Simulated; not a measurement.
# O8Ni4Ti2, PBE +U: a self-consistent calculation at fixed positions

Program: an electronic-structure code (development build), plane waves with its own PAW datasets. The cell is a known structure type with other elements put in, at an estimated volume. It was generated, and needn't be a real material.

## Input

Lengths are in Å, energies in eV and positions fractional. Keys for the starting density, mixing and convergence are left out.

```yaml
crystal:
  lattice:
    - [4.70470315, 0.0, 0.0]
    - [0.0, 8.38804618, 0.0]
    - [0.0, 0.0, 2.70863978]
  atoms:
    - { symbol: O, position: [0.37, 0.31, 0.0] }
    - { symbol: O, position: [0.63, 0.69, 0.0] }
    - { symbol: O, position: [0.87, 0.19, 0.0] }
    - { symbol: O, position: [0.13, 0.81, 0.0] }
    - { symbol: Ni, position: [0.058, 0.32, 0.5] }
    - { symbol: Ni, position: [0.942, 0.68, 0.5] }
    - { symbol: Ni, position: [0.558, 0.18, 0.5] }
    - { symbol: Ni, position: [0.442, 0.82, 0.5] }
    - { symbol: Ti, position: [0.0, 0.0, 0.0] }
    - { symbol: Ti, position: [0.5, 0.5, 0.0] }
    - { symbol: O, position: [0.21, 0.05, 0.5] }
    - { symbol: O, position: [0.79, 0.95, 0.5] }
    - { symbol: O, position: [0.71, 0.45, 0.5] }
    - { symbol: O, position: [0.29, 0.55, 0.5] }
kpoints:
  mp_grid: { grid: [4, 2, 7], shift: [0.5, 0.0, 0.0] }
magnetization:
  spin_polarized: true
scf:
  occupations: { method: fermi_dirac }
hamiltonian:
  pseudopotentials: { kind: paw }
  xc: pbe
  hubbard:
    projectors: all-electron-ortho-atomic
    sites:
      - { species: Ni, l: d, u_eff: 3.43 }
      - { species: Ti, l: d, u_eff: 4.08 }
basis:
  ecutwfc: 420
```

## Result

- Free energy: -32874.4765 eV per cell, -2348.1769 eV per atom (its zero depends on the PAW datasets)
- Energy extrapolated to zero smearing: -32874.4764 eV per cell
- Valence electrons: 144
- k-points at the start of the run: 28 (the crystal's symmetry wasn't imposed)
- Spin: collinear
- Total spin moment of the cell: about 0.0 μB

Electrons near each atom are the smooth valence density's integral over a sphere (radii in Å: O 0.95, Ni 1.38, Ti 1.40). The spheres may overlap, only waves up to 11 Å⁻¹ are summed, and the values aren't ionic charges. The spin moments are the program's own, from other spheres that don't overlap.

| Atom | Electrons | Spin moment, μB |
|---|---|---|
| O 1 | 6.01 | -0.05 |
| O 2 | 6.01 | -0.05 |
| O 3 | 6.01 | 0.05 |
| O 4 | 6.01 | 0.05 |
| Ni 5 | 18.29 | 1.53 |
| Ni 6 | 18.29 | 1.53 |
| Ni 7 | 18.29 | -1.53 |
| Ni 8 | 18.29 | -1.53 |
| Ti 9 | 15.52 | -0.01 |
| Ti 10 | 15.52 | 0.01 |
| O 11 | 6.08 | -0.05 |
| O 12 | 6.08 | -0.05 |
| O 13 | 6.08 | 0.05 |
| O 14 | 6.08 | 0.05 |

Long-wave Fourier components of the smooth valence density, as its integral over the cell times exp(-iG·r), in electrons:

| h k l | d, Å | Re | Im |
|---|---|---|---|
| 0 2 0 | 4.194 | -19.3 | 0.00 |
| 1 1 0 | 4.103 | 3.69 | 0.00 |
| 1 -1 0 | 4.103 | 3.69 | 0.00 |
| 1 2 0 | 3.131 | 13.7 | 0.00 |
| 1 -2 0 | 3.131 | -13.7 | 0.00 |
| 0 0 1 | 2.709 | -38.0 | 0.00 |
| 1 3 0 | 2.404 | 48.0 | 0.00 |
| 1 -3 0 | 2.404 | 48.0 | 0.00 |
| 2 0 0 | 2.352 | 33.1 | 0.00 |
| 0 2 1 | 2.275 | 18.3 | 0.00 |
| 0 2 -1 | 2.275 | 18.3 | 0.00 |
| 2 1 0 | 2.265 | -16.7 | 0.00 |
| 2 -1 0 | 2.265 | 16.7 | 0.00 |
| 1 1 1 | 2.260 | 29.7 | 0.00 |

A later search on this cell and these settings reached a state 1.9 meV per atom lower, so the state above isn't the ground state.
